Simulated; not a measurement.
# S4GaInCd, a composed functional: a self-consistent calculation at fixed positions

Program: an electronic-structure code (development build), plane waves with its own PAW datasets. The cell is strained, with displaced atoms. It was generated, and needn't be a real material.

## Input

Lengths are in Å, energies in eV and positions fractional. Keys for the starting density, mixing and convergence are left out.

```yaml
crystal:
  lattice:
    - [3.86676, -0.00511, -0.039]
    - [-1.937805, 3.285793, 0.064128]
    - [-0.126761, 0.167498, 12.663444]
  atoms:
    - { symbol: S, position: [0.030855, 0.991336, 0.333387] }
    - { symbol: S, position: [0.356301, 0.65782, 0.101782] }
    - { symbol: Ga, position: [0.340971, 0.653173, 0.28335] }
    - { symbol: In, position: [0.307032, 0.589797, 0.812917] }
    - { symbol: Cd, position: [0.973556, 0.00394, 0.533999] }
    - { symbol: S, position: [0.609858, 0.342078, 0.923747] }
    - { symbol: S, position: [0.343004, 0.705967, 0.614746] }
kpoints:
  mp_grid: { grid: [5, 6, 2], shift: [0.0, 0.0, 0.5] }
magnetization:
  spin_polarized: false
scf:
  occupations: { method: fermi_dirac }
  lower_state_search: "off"
hamiltonian:
  pseudopotentials: { kind: paw }
  xc: { exchange: r2scan, correlation: pbe }
basis:
  ecutwfc: 500
```

## Result

- Free energy: -21294.1795 eV per cell, -3042.0256 eV per atom (its zero depends on the PAW datasets)
- Energy extrapolated to zero smearing: -21294.1333 eV per cell
- Valence electrons: 70
- k-points at the start of the run: 30
- Spin: not polarised

Electrons near each atom are the smooth valence density's integral over a sphere (radii in Å: S 1.32, Ga 1.40, In 1.40, Cd 1.40). The spheres may overlap, only waves up to 11 Å⁻¹ are summed, and the values aren't ionic charges.

| Atom | Electrons |
|---|---|
| S 1 | 5.52 |
| S 2 | 5.10 |
| Ga 3 | 12.28 |
| In 4 | 11.44 |
| Cd 5 | 18.90 |
| S 6 | 5.25 |
| S 7 | 5.56 |

Long-wave Fourier components of the smooth valence density, as its integral over the cell times exp(-iG·r), in electrons:

| h k l | d, Å | Re | Im |
|---|---|---|---|
| 0 0 1 | 12.658 | -14.2 | 1.28 |
| 0 0 2 | 6.329 | 0.42 | 3.60 |
| 0 0 3 | 4.219 | -10.4 | 17.9 |
| 1 -1 0 | 3.335 | 8.46 | 20.9 |
| 1 0 0 | 3.328 | 3.22 | -16.9 |
| 0 1 0 | 3.282 | 0.95 | 14.8 |
| 1 -1 -1 | 3.249 | -16.1 | -4.68 |
| 1 0 -1 | 3.222 | -14.8 | -3.19 |
| 1 0 1 | 3.216 | -19.6 | 0.22 |
| 1 -1 1 | 3.200 | -12.6 | -1.59 |
| 0 1 1 | 3.198 | -14.1 | -2.94 |
| 0 0 4 | 3.164 | 7.25 | -27.3 |
| 0 1 -1 | 3.157 | -22.9 | -1.19 |
| 1 -1 -2 | 2.989 | 14.9 | -7.19 |

This state isn't known to be the ground state.
